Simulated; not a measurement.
# NdCeAg2Mg4, a composed functional: a self-consistent calculation at fixed positions

Program: an electronic-structure code (development build), plane waves with its own PAW datasets. The cell is a crystal's, with a point defect. It was generated, and needn't be a real material.

## Input

Lengths are in Å, energies in eV and positions fractional. Keys for the starting density, mixing and convergence are left out.

```yaml
crystal:
  lattice:
    - [-3.468269, 0.078262, 3.505317]
    - [3.672422, -0.005538, 3.709469]
    - [-0.0838, 7.290139, 0.072725]
  atoms:
    - { symbol: Nd, position: [0.004478, 0.961762, 0.517448] }
    - { symbol: Ce, position: [0.469555, 0.513663, 0.003398] }
    - { symbol: Ag, position: [0.085752, 0.006391, 0.002204] }
    - { symbol: Ag, position: [0.429621, 0.517327, 0.486494] }
    - { symbol: Mg, position: [0.063429, 0.540837, 0.26842] }
    - { symbol: Mg, position: [0.52459, 0.935931, 0.734275] }
    - { symbol: Mg, position: [0.06066, 0.423749, 0.778275] }
    - { symbol: Mg, position: [0.497114, 0.927727, 0.246562] }
kpoints:
  mp_grid: { grid: [4, 4, 3], shift: [0.0, 0.0, 0.0] }
magnetization:
  spin_polarized: false
scf:
  occupations: { method: fermi_dirac }
  lower_state_search: "off"
hamiltonian:
  pseudopotentials: { kind: paw }
  xc: { exchange: rpw86, correlation: lyp }
basis:
  ecutwfc: 420
```

## Result

- Free energy: -37013.1423 eV per cell, -4626.6428 eV per atom (its zero depends on the PAW datasets)
- Energy extrapolated to zero smearing: -37012.7636 eV per cell
- Valence electrons: 104
- k-points at the start of the run: 26
- Spin: not polarised

Electrons near each atom are the smooth valence density's integral over a sphere (radii in Å: Nd 1.40, Ce 1.40, Ag 1.40, Mg 1.40). The spheres may overlap, only waves up to 11 Å⁻¹ are summed, and the values aren't ionic charges.

| Atom | Electrons |
|---|---|
| Nd 1 | 11.66 |
| Ce 2 | 9.50 |
| Ag 3 | 18.09 |
| Ag 4 | 18.15 |
| Mg 5 | 9.21 |
| Mg 6 | 9.08 |
| Mg 7 | 9.12 |
| Mg 8 | 9.10 |

Long-wave Fourier components of the smooth valence density, as its integral over the cell times exp(-iG·r), in electrons:

| h k l | d, Å | Re | Im |
|---|---|---|---|
| 0 0 1 | 7.287 | -2.04 | -0.75 |
| 0 1 0 | 5.220 | 1.54 | 9.83 |
| 1 0 0 | 4.929 | 0.29 | -22.5 |
| 0 1 -1 | 4.248 | 7.51 | -8.06 |
| 0 1 1 | 4.239 | 19.7 | -1.90 |
| 1 0 1 | 4.143 | 9.85 | -0.48 |
| 1 0 -1 | 4.025 | 14.4 | -4.87 |
| 0 0 2 | 3.644 | 12.2 | 2.60 |
| 1 1 0 | 3.602 | 11.0 | -2.22 |
| 1 -1 0 | 3.565 | 11.7 | 14.4 |
| 1 1 1 | 3.257 | 0.41 | -15.8 |
| 1 -1 1 | 3.233 | -5.52 | -6.94 |
| 1 1 -1 | 3.203 | -6.98 | -10.5 |
| 1 -1 -1 | 3.172 | 3.39 | -11.8 |

This state isn't known to be the ground state.
